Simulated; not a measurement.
# S4Cs2Pd3, PBE +U: a self-consistent calculation at fixed positions

Program: an electronic-structure code (development build), plane waves with its own PAW datasets. The cell is strained, with displaced atoms. It was generated, and needn't be a real material.

## Input

Lengths are in Å, energies in eV and positions fractional. Keys for the starting density, mixing and convergence are left out.

```yaml
crystal:
  lattice:
    - [3.221611, -0.013364, 5.458303]
    - [3.261133, -7.150382, -0.004944]
    - [3.253461, -0.007759, -5.475607]
  atoms:
    - { symbol: S, position: [0.521769, 0.209544, 0.189545] }
    - { symbol: S, position: [0.237678, 0.222871, 0.585548] }
    - { symbol: S, position: [0.425503, 0.804664, 0.772831] }
    - { symbol: S, position: [0.799162, 0.782064, 0.438567] }
    - { symbol: Cs, position: [0.167865, 0.665436, 0.172056] }
    - { symbol: Cs, position: [0.817308, 0.319924, 0.854959] }
    - { symbol: Pd, position: [0.47877, 0.009437, 0.452689] }
    - { symbol: Pd, position: [0.023399, 0.017699, 0.557361] }
    - { symbol: Pd, position: [0.505018, 4.7e-05, 0.976308] }
kpoints:
  mp_grid: { grid: [4, 3, 4], shift: [0.0, 0.0, 0.5] }
magnetization:
  spin_polarized: true
scf:
  occupations: { method: cold, width: 0.0194 }
hamiltonian:
  pseudopotentials: { kind: paw }
  xc: pbe
  hubbard:
    projectors: all-electron-ortho-atomic
    sites: [{ species: Pd, l: d, u: 1.95, j: 0.52 }]
    double_counting: amf
basis:
  ecutwfc: 420
```

## Result

- Free energy: -35874.1764 eV per cell, -3986.0196 eV per atom (its zero depends on the PAW datasets)
- Energy extrapolated to zero smearing: -35874.1764 eV per cell
- Valence electrons: 96
- k-points at the start of the run: 24
- Spin: collinear, with every site's spin moment under 0.01 μB

Electrons near each atom are the smooth valence density's integral over a sphere (radii in Å: S 1.32, Cs 1.40, Pd 1.40). The spheres may overlap, only waves up to 11 Å⁻¹ are summed, and the values aren't ionic charges.

| Atom | Electrons |
|---|---|
| S 1 | 5.46 |
| S 2 | 5.46 |
| S 3 | 5.54 |
| S 4 | 5.23 |
| Cs 5 | 6.68 |
| Cs 6 | 6.69 |
| Pd 7 | 17.37 |
| Pd 8 | 17.38 |
| Pd 9 | 17.65 |

Long-wave Fourier components of the smooth valence density, as the integral over the cell of the density times exp(-iG·r), in electrons:

| h k l | d, Å | Re | Im |
|---|---|---|---|
| 0 1 0 | 7.140 | 47.8 | -3.29 |
| 1 0 -1 | 5.467 | -13.9 | -1.51 |
| 0 1 1 | 5.210 | -12.9 | 4.56 |
| 0 0 1 | 5.192 | -13.3 | 3.54 |
| 1 1 0 | 5.190 | -17.4 | -2.78 |
| 1 0 0 | 5.168 | -16.9 | -5.20 |
| 1 1 -1 | 4.343 | -20.5 | -3.04 |
| 1 -1 -1 | 4.338 | -21.0 | -3.28 |
| 0 2 1 | 3.632 | -17.5 | 6.00 |
| 1 2 0 | 3.626 | -19.1 | -4.66 |
| 0 1 -1 | 3.614 | -17.4 | -3.04 |
| 1 -1 0 | 3.604 | -18.0 | -4.04 |
| 0 2 0 | 3.570 | 22.4 | -4.17 |
| 1 1 1 | 3.237 | 7.35 | 10.4 |

This state isn't known to be the ground state.
